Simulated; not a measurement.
# Pb2Bi2Cl2O4, LDA: a self-consistent calculation at fixed positions

Program: an electronic-structure code (development build), plane waves with its own PAW datasets. The cell is disordered. It was generated, and needn't be a real material.

## Input

Lengths are in Å, energies in eV and positions fractional. Keys for the starting density, mixing and convergence are left out.

```yaml
crystal:
  lattice:
    - [5.699928, -0.401426, -0.319533]
    - [-0.457657, 5.620395, -1.076475]
    - [0.18862, 0.220618, 6.682295]
  atoms:
    - { symbol: Pb, position: [0.040641, 0.559061, 0.438632] }
    - { symbol: Pb, position: [0.037225, 0.584254, 0.948261] }
    - { symbol: Bi, position: [0.229845, 0.115257, 0.682923] }
    - { symbol: Bi, position: [0.542536, 0.672811, 0.720815] }
    - { symbol: Cl, position: [0.021888, 0.099025, 0.153079] }
    - { symbol: Cl, position: [0.405878, 0.903296, 0.22812] }
    - { symbol: O, position: [0.615847, 0.387075, 0.235157] }
    - { symbol: O, position: [0.672505, 0.251581, 0.538006] }
    - { symbol: O, position: [0.618846, 0.103955, 0.984093] }
    - { symbol: O, position: [0.759015, 0.90388, 0.432257] }
kpoints:
  mp_grid: { grid: [3, 3, 3], shift: [0.5, 0.0, 0.0] }
magnetization:
  spin_polarized: false
scf:
  occupations: { method: fermi_dirac }
  lower_state_search: "off"
hamiltonian:
  pseudopotentials: { kind: paw }
  xc: lda
basis:
  ecutwfc: 420
```

## Result

- Free energy: -51670.1251 eV per cell, -5167.0125 eV per atom (its zero depends on the PAW datasets)
- Energy extrapolated to zero smearing: -51669.9757 eV per cell
- Valence electrons: 96
- k-points at the start of the run: 14
- Spin: not polarised

Electrons near each atom are the smooth valence density's integral over a sphere (radii in Å: Pb 1.40, Bi 1.40, Cl 1.28, O 0.95). The spheres may overlap, only waves up to 11 Å⁻¹ are summed, and the values aren't ionic charges.

| Atom | Electrons |
|---|---|
| Pb 1 | 11.85 |
| Pb 2 | 11.86 |
| Bi 3 | 12.57 |
| Bi 4 | 12.62 |
| Cl 5 | 6.02 |
| Cl 6 | 5.97 |
| O 7 | 5.17 |
| O 8 | 5.23 |
| O 9 | 5.22 |
| O 10 | 5.24 |

Long-wave Fourier components of the smooth valence density, as its integral over the cell times exp(-iG·r), in electrons:

| h k l | d, Å | Re | Im |
|---|---|---|---|
| 0 0 1 | 6.596 | -7.48 | 6.33 |
| 1 0 0 | 5.661 | 2.15 | -0.28 |
| 0 1 0 | 5.610 | -2.78 | 2.97 |
| 0 1 -1 | 4.665 | 4.29 | 2.01 |
| 1 0 -1 | 4.412 | -5.71 | 4.38 |
| 1 -1 0 | 4.307 | -10.6 | -3.88 |
| 1 0 1 | 4.188 | 8.97 | -8.52 |
| 0 1 1 | 3.966 | -2.21 | -1.38 |
| 1 -1 1 | 3.756 | -7.33 | 10.9 |
| 1 1 0 | 3.725 | -9.46 | -1.59 |
| 1 -1 -1 | 3.474 | -3.74 | -10.7 |
| 1 1 -1 | 3.463 | -8.26 | 8.05 |
| 0 0 2 | 3.298 | 0.45 | -2.28 |
| 0 1 -2 | 3.070 | 5.55 | 10.1 |

This state isn't known to be the ground state.
